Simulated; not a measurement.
# Fe9Ho3, PBE: a self-consistent calculation at fixed positions

Program: an electronic-structure code (development build), plane waves with its own PAW datasets. The cell is a slab in vacuum. It was generated, and needn't be a real material.

## Input

Lengths are in Å, energies in eV and positions fractional. Keys for the starting density, mixing and convergence are left out.

```yaml
crystal:
  lattice:
    - [5.254976, 0.0, 0.0]
    - [2.640472, 8.559261, 0.0]
    - [0.0, 0.0, 13.306435]
  atoms:
    - { symbol: Fe, position: [0.422727, 0.465678, 0.071903] }
    - { symbol: Fe, position: [0.296274, 0.215835, 0.127977] }
    - { symbol: Fe, position: [0.717751, 0.196199, 0.118028] }
    - { symbol: Fe, position: [0.040663, 0.149283, 0.306735] }
    - { symbol: Fe, position: [0.501402, 0.751437, 0.081494] }
    - { symbol: Fe, position: [0.279327, 0.708776, 0.246814] }
    - { symbol: Fe, position: [0.992114, 0.738855, 0.078578] }
    - { symbol: Ho, position: [0.625965, 0.944773, 0.26535] }
    - { symbol: Ho, position: [0.44446, 0.337867, 0.290637] }
    - { symbol: Ho, position: [0.902382, 0.508696, 0.201238] }
    - { symbol: Fe, position: [0.587916, 0.984179, 0.034414] }
    - { symbol: Fe, position: [0.095762, 0.961665, 0.157961] }
kpoints:
  mp_grid: { grid: [4, 2, 1], shift: [0.5, 0.0, 0.0] }
magnetization:
  spin_polarized: false
scf:
  occupations: { method: fermi_dirac }
  lower_state_search: "off"
hamiltonian:
  pseudopotentials: { kind: paw }
  xc: pbe
basis:
  ecutwfc: 420
```

## Result

- Free energy: -74257.5352 eV per cell, -6188.1279 eV per atom (its zero depends on the PAW datasets)
- Energy extrapolated to zero smearing: -74255.9447 eV per cell
- Valence electrons: 207
- k-points at the start of the run: 4
- Spin: not polarised

Electrons near each atom are the smooth valence density's integral over a sphere (radii in Å: Fe 1.40, Ho 1.40). The spheres may overlap, only waves up to 11 Å⁻¹ are summed, and the values aren't ionic charges.

| Atom | Electrons |
|---|---|
| Fe 1 | 15.23 |
| Fe 2 | 15.67 |
| Fe 3 | 15.68 |
| Fe 4 | 15.22 |
| Fe 5 | 15.49 |
| Fe 6 | 15.31 |
| Fe 7 | 15.41 |
| Ho 8 | 18.90 |
| Ho 9 | 19.05 |
| Ho 10 | 18.96 |
| Fe 11 | 15.36 |
| Fe 12 | 15.55 |

Long-wave Fourier components of the smooth valence density, as its integral over the cell times exp(-iG·r), in electrons:

| h k l | d, Å | Re | Im |
|---|---|---|---|
| 0 0 1 | 13.306 | 82.0 | -150 |
| 0 1 0 | 8.559 | 16.2 | -3.44 |
| 0 1 1 | 7.199 | -2.63 | 5.69 |
| 0 1 -1 | 7.199 | 15.2 | 23.1 |
| 0 0 2 | 6.653 | -43.3 | -75.2 |
| 0 1 2 | 5.253 | 14.8 | 13.9 |
| 0 1 -2 | 5.253 | -10.9 | 14.3 |
| 1 1 0 | 5.026 | -0.45 | 21.6 |
| 1 0 0 | 5.021 | -22.8 | -6.96 |
| 1 1 1 | 4.702 | 6.98 | 11.5 |
| 1 1 -1 | 4.702 | -13.7 | 16.7 |
| 1 0 1 | 4.698 | -25.0 | 10.3 |
| 1 0 -1 | 4.698 | -7.28 | -4.76 |
| 0 0 3 | 4.436 | -2.79 | -11.8 |

This state isn't known to be the ground state.
